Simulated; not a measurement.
# F8Nb2Ga2, PBE: a self-consistent calculation at fixed positions

Program: an electronic-structure code (development build), plane waves with its own PAW datasets. The cell is a known structure type with other elements put in, at an estimated volume. It was generated, and needn't be a real material.

## Input

Lengths are in Å, energies in eV and positions fractional. Keys for the starting density, mixing and convergence are left out.

```yaml
crystal:
  lattice:
    - [0.0, 3.987287, 0.0]
    - [6.655817, -1.993643, 0.0]
    - [2.137716, 0.0, -6.6185]
  atoms:
    - { symbol: F, position: [0.11344, 0.27468, 0.4853] }
    - { symbol: F, position: [0.83876, 0.72532, 0.5147] }
    - { symbol: F, position: [0.25313, 0.51886, 0.8539] }
    - { symbol: F, position: [0.73427, 0.48114, 0.1461] }
    - { symbol: Nb, position: [0.10317, 0.20634, 0.76946] }
    - { symbol: Nb, position: [0.89683, 0.79366, 0.23054] }
    - { symbol: F, position: [0.37116, 0.72492, 0.201] }
    - { symbol: F, position: [0.64624, 0.27508, 0.799] }
    - { symbol: F, position: [0.08013, 0.10966, 0.1391] }
    - { symbol: F, position: [0.97047, 0.89034, 0.8609] }
    - { symbol: Ga, position: [0.20479, 0.39422, 0.18645] }
    - { symbol: Ga, position: [0.81057, 0.60578, 0.81355] }
kpoints:
  mp_grid: { grid: [5, 3, 3], shift: [0.0, 0.0, 0.0] }
magnetization:
  spin_polarized: false
scf:
  occupations: { method: fermi_dirac }
  lower_state_search: "off"
hamiltonian:
  pseudopotentials: { kind: paw }
  xc: pbe
basis:
  ecutwfc: 420
```

## Result

- Free energy: -23134.2145 eV per cell, -1927.8512 eV per atom (its zero depends on the PAW datasets)
- Energy extrapolated to zero smearing: -23133.9984 eV per cell
- Valence electrons: 108
- k-points at the start of the run: 23
- Spin: not polarised

Electrons near each atom are the smooth valence density's integral over a sphere (radii in Å: F 0.96, Nb 1.40, Ga 1.40). The spheres may overlap, only waves up to 11 Å⁻¹ are summed, and the values aren't ionic charges.

| Atom | Electrons |
|---|---|
| F 1 | 6.79 |
| F 2 | 6.79 |
| F 3 | 6.76 |
| F 4 | 6.76 |
| Nb 5 | 11.72 |
| Nb 6 | 11.72 |
| F 7 | 6.77 |
| F 8 | 6.77 |
| F 9 | 6.76 |
| F 10 | 6.76 |
| Ga 11 | 12.34 |
| Ga 12 | 12.34 |

Long-wave Fourier components of the smooth valence density, as its integral over the cell times exp(-iG·r), in electrons:

| h k l | d, Å | Re | Im |
|---|---|---|---|
| 0 0 1 | 6.619 | 19.3 | 0.00 |
| 0 1 0 | 6.334 | -19.6 | 0.00 |
| 0 1 1 | 5.497 | 3.96 | 0.00 |
| 0 1 -1 | 4.003 | -13.8 | 0.00 |
| 1 0 0 | 3.803 | 30.3 | -0.49 |
| 1 -1 0 | 3.803 | 30.3 | -0.49 |
| 1 0 1 | 3.438 | -9.82 | -0.27 |
| 1 -1 -1 | 3.438 | -9.82 | -0.27 |
| 0 1 2 | 3.392 | 2.92 | 0.00 |
| 0 0 2 | 3.309 | -30.8 | 0.00 |
| 0 2 1 | 3.275 | 31.1 | 0.00 |
| 1 0 -1 | 3.174 | 11.1 | -4.00 |
| 1 -1 1 | 3.174 | 11.1 | -4.00 |
| 0 2 0 | 3.167 | -16.1 | 0.00 |

This state isn't known to be the ground state.
